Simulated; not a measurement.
# SmMn2Ge2, PBE +U: a self-consistent calculation at fixed positions

Program: an electronic-structure code (development build), plane waves with its own PAW datasets. The cell is a known structure type with other elements put in, at an estimated volume. It was generated, and needn't be a real material.

## Input

Lengths are in Å, energies in eV and positions fractional. Keys for the starting density, mixing and convergence are left out.

```yaml
crystal:
  lattice:
    - [0.0, 4.19456246, 0.0]
    - [4.19456246, 0.0, 0.0]
    - [2.09728074, 2.09728074, -4.92549328]
  atoms:
    - { symbol: Sm, position: [0.0, 0.0, 0.0], spin: 5.0 }
    - { symbol: Mn, position: [0.75, 0.25, 0.5], spin: -4.5 }
    - { symbol: Mn, position: [0.25, 0.75, 0.5], spin: 4.5 }
    - { symbol: Ge, position: [0.366, 0.366, 0.268] }
    - { symbol: Ge, position: [0.634, 0.634, 0.732] }
kpoints:
  mp_grid: { grid: [5, 5, 4], shift: [0.5, 0.5, 0.5] }
magnetization:
  spin_polarized: true
scf:
  occupations: { method: fermi_dirac }
hamiltonian:
  pseudopotentials: { kind: paw }
  xc: pbe
  hubbard:
    projectors: all-electron-ortho-atomic
    sites:
      - { species: Mn, l: d, u_eff: 2.28 }
      - { species: Sm, l: f, u_eff: 2.56 }
basis:
  ecutwfc: 420
```

## Result

- Free energy: -24630.4017 eV per cell, -4926.0803 eV per atom (its zero depends on the PAW datasets)
- Energy extrapolated to zero smearing: -24630.3503 eV per cell
- Valence electrons: 74
- k-points at the start of the run: 30
- Spin: collinear
- Total spin moment of the cell: about 5.8 μB

Electrons near each atom are the smooth valence density's integral over a sphere (radii in Å: Sm 1.40, Mn 1.40, Ge 1.40). The spheres may overlap, only waves up to 11 Å⁻¹ are summed, and the values aren't ionic charges. The spin moments are the program's own, from other spheres that don't overlap.

| Atom | Electrons | Spin moment, μB |
|---|---|---|
| Sm 1 | 13.77 | 5.65 |
| Mn 2 | 14.70 | -3.40 |
| Mn 3 | 14.70 | 3.38 |
| Ge 4 | 13.51 | -0.02 |
| Ge 5 | 13.51 | -0.02 |

Long-wave Fourier components of the smooth valence density, as its integral over the cell times exp(-iG·r), in electrons:

| h k l | d, Å | Re | Im |
|---|---|---|---|
| 0 0 1 | 4.926 | -16.1 | 0.00 |
| 0 1 0 | 3.859 | -3.93 | 0.00 |
| 0 1 1 | 3.859 | -3.93 | 0.00 |
| 1 0 0 | 3.859 | -3.93 | 0.00 |
| 1 0 1 | 3.859 | -3.93 | 0.00 |
| 1 1 1 | 2.966 | 7.30 | 0.00 |
| 1 -1 0 | 2.966 | 7.30 | 0.00 |
| 0 1 2 | 2.586 | 22.0 | 0.01 |
| 0 1 -1 | 2.586 | 22.0 | -0.01 |
| 1 0 2 | 2.586 | 22.0 | -0.01 |
| 1 0 -1 | 2.586 | 22.0 | 0.01 |
| 1 1 2 | 2.541 | 23.9 | 0.00 |
| 1 1 0 | 2.541 | 23.8 | 0.00 |
| 1 -1 1 | 2.541 | 23.8 | 0.00 |

This state isn't known to be the ground state. An open f shell has many self-consistent states, and a run often ends in a higher one.
